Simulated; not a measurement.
# LaBi2O4Cu, r2SCAN: a self-consistent calculation at fixed positions

Program: an electronic-structure code (development build), plane waves with its own PAW datasets. The cell is a known structure type with other elements put in, at an estimated volume. It was generated, and needn't be a real material.

## Input

Lengths are in Å, energies in eV and positions fractional. Keys for the starting density, mixing and convergence are left out.

```yaml
crystal:
  lattice:
    - [3.738181, 0.0, 0.0]
    - [0.0, 3.738181, 0.0]
    - [0.0, 0.0, 9.021713]
  atoms:
    - { symbol: La, position: [0.0, 0.0, 0.0] }
    - { symbol: Bi, position: [0.5, 0.5, 0.7344] }
    - { symbol: Bi, position: [0.5, 0.5, 0.2656] }
    - { symbol: O, position: [0.5, 0.0, 0.847] }
    - { symbol: O, position: [0.0, 0.5, 0.847] }
    - { symbol: O, position: [0.5, 0.0, 0.153] }
    - { symbol: O, position: [0.0, 0.5, 0.153] }
    - { symbol: Cu, position: [0.0, 0.0, 0.5] }
kpoints:
  mp_grid: { grid: [5, 5, 2], shift: [0.0, 0.0, 0.5] }
magnetization:
  spin_polarized: false
scf:
  occupations: { method: fermi_dirac, width: 0.0321 }
  lower_state_search: "off"
hamiltonian:
  pseudopotentials: { kind: paw }
  xc: r2scan
basis:
  ecutwfc: 500
```

## Result

- Free energy: -39992.6824 eV per cell, -4999.0853 eV per atom (its zero depends on the PAW datasets)
- Energy extrapolated to zero smearing: -39992.6824 eV per cell
- Valence electrons: 84
- k-points at the start of the run: 6
- Spin: not polarised

Electrons near each atom are the smooth valence density's integral over a sphere (radii in Å: La 1.40, Bi 1.40, O 0.95, Cu 1.40). The spheres may overlap, only waves up to 11 Å⁻¹ are summed, and the values aren't ionic charges.

| Atom | Electrons |
|---|---|
| La 1 | 8.63 |
| Bi 2 | 12.95 |
| Bi 3 | 12.95 |
| O 4 | 5.86 |
| O 5 | 5.86 |
| O 6 | 5.86 |
| O 7 | 5.86 |
| Cu 8 | 18.19 |

Long-wave Fourier components of the smooth valence density, as its integral over the cell times exp(-iG·r), in electrons:

| h k l | d, Å | Re | Im |
|---|---|---|---|
| 0 0 1 | 9.022 | 1.93 | 0.00 |
| 0 0 2 | 4.511 | -4.95 | 0.00 |
| 0 1 0 | 3.738 | 2.58 | 0.00 |
| 1 0 0 | 3.738 | 2.58 | 0.00 |
| 0 1 1 | 3.454 | -8.42 | 0.00 |
| 0 1 -1 | 3.454 | -8.42 | 0.00 |
| 1 0 1 | 3.454 | -8.42 | 0.00 |
| 1 0 -1 | 3.454 | -8.42 | 0.00 |
| 0 0 3 | 3.007 | -23.5 | 0.00 |
| 0 1 2 | 2.878 | 32.9 | 0.00 |
| 0 1 -2 | 2.878 | 32.9 | 0.00 |
| 1 0 2 | 2.878 | 32.9 | 0.00 |
| 1 0 -2 | 2.878 | 32.9 | 0.00 |
| 1 1 0 | 2.643 | 13.9 | 0.00 |

This state isn't known to be the ground state.
